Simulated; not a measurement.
# S, r2SCAN: a self-consistent calculation at fixed positions

Program: an electronic-structure code (development build), plane waves with its own PAW datasets. The system is an isolated atom, molecule or cluster in a periodic box.

## Input

Lengths are in Å, energies in eV and positions fractional. Keys for the starting density, mixing and convergence are left out.

```yaml
crystal:
  lattice:
    - [10.736796, 0.0, 0.0]
    - [0.0, 10.736796, 0.0]
    - [0.0, 0.0, 10.736796]
  atoms:
    - { symbol: S, position: [0.5, 0.5, 0.5], spin: 2.0 }
kpoints:
  mp_grid: { grid: [1, 1, 1], shift: [0.0, 0.0, 0.0] }
magnetization:
  spin_polarized: true
scf:
  occupations: { method: fermi_dirac }
hamiltonian:
  pseudopotentials: { kind: paw }
  xc: r2scan
basis:
  ecutwfc: 500
```

## Result

- Free energy: -902.8622 eV per cell, -902.8622 eV per atom (its zero depends on the PAW datasets)
- Energy extrapolated to zero smearing: -902.8605 eV per cell
- Valence electrons: 6
- k-points at the start of the run: 1 (the crystal's symmetry wasn't imposed)
- Spin: collinear
- Total spin moment of the cell: about 2.0 μB

Electrons near each atom are the smooth valence density's integral over a sphere (radii in Å: S 1.32). The spheres may overlap, only waves up to 11 Å⁻¹ are summed, and the values aren't ionic charges. The spin moments are the program's own, from other spheres that don't overlap.

| Atom | Electrons | Spin moment, μB |
|---|---|---|
| S 1 | 4.71 | 2.00 |

Long-wave Fourier components of the smooth valence density, as its integral over the cell times exp(-iG·r), in electrons:

| h k l | d, Å | Re | Im |
|---|---|---|---|
| 0 0 1 | 10.737 | -5.57 | 0.00 |
| 0 1 0 | 10.737 | -5.57 | 0.00 |
| 1 0 0 | 10.737 | -5.62 | 0.00 |
| 0 1 1 | 7.592 | 5.26 | 0.00 |
| 0 1 -1 | 7.592 | 5.09 | 0.00 |
| 1 0 1 | 7.592 | 5.22 | 0.00 |
| 1 0 -1 | 7.592 | 5.22 | 0.00 |
| 1 1 0 | 7.592 | 5.22 | 0.00 |
| 1 -1 0 | 7.592 | 5.22 | 0.00 |
| 1 1 1 | 6.199 | -4.93 | 0.00 |
| 1 1 -1 | 6.199 | -4.77 | 0.00 |
| 1 -1 1 | 6.199 | -4.77 | 0.00 |
| 1 -1 -1 | 6.199 | -4.93 | 0.00 |
| 0 0 2 | 5.368 | 4.48 | 0.00 |

This state isn't known to be the ground state.
